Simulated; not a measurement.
# W2BiCuO8, PBE +U: a self-consistent calculation at fixed positions

Program: an electronic-structure code (development build), plane waves with its own PAW datasets. The cell is disordered. It was generated, and needn't be a real material.

## Input

Lengths are in Å, energies in eV and positions fractional. Keys for the starting density, mixing and convergence are left out.

```yaml
crystal:
  lattice:
    - [5.782482, 0.457885, 0.13879]
    - [-1.015555, 4.462272, -0.569345]
    - [0.160029, 0.585808, 6.160655]
  symmetry: { detect: false, time_reversal: true }
  atoms:
    - { symbol: W, position: [0.306812, 0.396453, 0.380115], spin: 1.0 }
    - { symbol: W, position: [0.608153, 0.937233, 0.145944], spin: 1.0 }
    - { symbol: Bi, position: [0.793457, 0.334682, 0.519901] }
    - { symbol: Cu, position: [0.861079, 0.475684, 0.959987], spin: 1.0 }
    - { symbol: O, position: [0.002335, 0.70572, 0.27508] }
    - { symbol: O, position: [0.495657, 0.117631, 0.788088] }
    - { symbol: O, position: [0.053996, 0.109077, 0.797315] }
    - { symbol: O, position: [0.596024, 0.718121, 0.7038] }
    - { symbol: O, position: [0.236438, 0.658315, 0.026023] }
    - { symbol: O, position: [0.184459, 0.05454, 0.061487] }
    - { symbol: O, position: [0.084144, 0.919219, 0.527795] }
    - { symbol: O, position: [0.410324, 0.921928, 0.525577] }
kpoints:
  mp_grid: { grid: [3, 4, 3], shift: [0.5, 0.0, 0.5] }
magnetization:
  spin_polarized: true
scf:
  occupations: { method: fermi_dirac }
  lower_state_search: standard
hamiltonian:
  pseudopotentials: { kind: paw }
  xc: pbe
  hubbard:
    projectors: all-electron-ortho-atomic
    sites: [{ species: Cu, l: d, u_eff: 1.52 }]
basis:
  ecutwfc: 420
```

## Result

- Free energy: -44296.8776 eV per cell, -3691.4065 eV per atom (its zero depends on the PAW datasets)
- Energy extrapolated to zero smearing: -44296.7208 eV per cell
- Valence electrons: 110
- k-points at the start of the run: 19
- Spin: collinear
- Total spin moment of the cell: about 1.5 μB

Electrons near each atom are the smooth valence density's integral over a sphere (radii in Å: W 1.40, Bi 1.40, Cu 1.40, O 0.95). The spheres may overlap, only waves up to 11 Å⁻¹ are summed, and the values aren't ionic charges. The spin moments are the program's own, from other spheres that don't overlap.

| Atom | Electrons | Spin moment, μB |
|---|---|---|
| W 1 | 11.74 | 0.77 |
| W 2 | 11.72 | -0.79 |
| Bi 3 | 12.69 | -0.01 |
| Cu 4 | 18.15 | -0.01 |
| O 5 | 5.39 | 0.11 |
| O 6 | 5.32 | 0.49 |
| O 7 | 5.30 | 0.00 |
| O 8 | 5.33 | 0.25 |
| O 9 | 5.30 | 0.32 |
| O 10 | 5.27 | 0.21 |
| O 11 | 5.32 | 0.02 |
| O 12 | 5.35 | 0.11 |

Eigenvalues of the Hubbard occupation matrices (spin up; spin down):

- Cu 4 3d: 0.95 0.96 0.97 0.99 0.99; 0.95 0.96 0.97 0.98 0.99

Long-wave Fourier components of the smooth valence density, as the integral over the cell of the density times exp(-iG·r), in electrons:

| h k l | d, Å | Re | Im |
|---|---|---|---|
| 0 0 1 | 6.178 | 3.57 | -1.76 |
| 1 0 0 | 5.732 | 5.03 | 6.44 |
| 0 1 0 | 4.560 | -4.22 | -3.32 |
| 1 0 1 | 4.316 | -0.49 | 8.09 |
| 1 0 -1 | 4.097 | 16.4 | 5.81 |
| 1 -1 0 | 3.849 | -18.1 | -9.16 |
| 0 1 -1 | 3.721 | -10.6 | 4.35 |
| 0 1 1 | 3.619 | 1.14 | 7.11 |
| 1 -1 1 | 3.358 | -3.89 | -4.49 |
| 1 1 0 | 3.341 | -9.51 | -15.9 |
| 1 -1 -1 | 3.183 | -13.8 | -2.86 |
| 0 0 2 | 3.089 | 19.0 | 1.66 |
| 1 1 1 | 2.950 | 4.87 | -3.88 |
| 1 1 -1 | 2.928 | -30.8 | -11.4 |

This state isn't known to be the ground state.
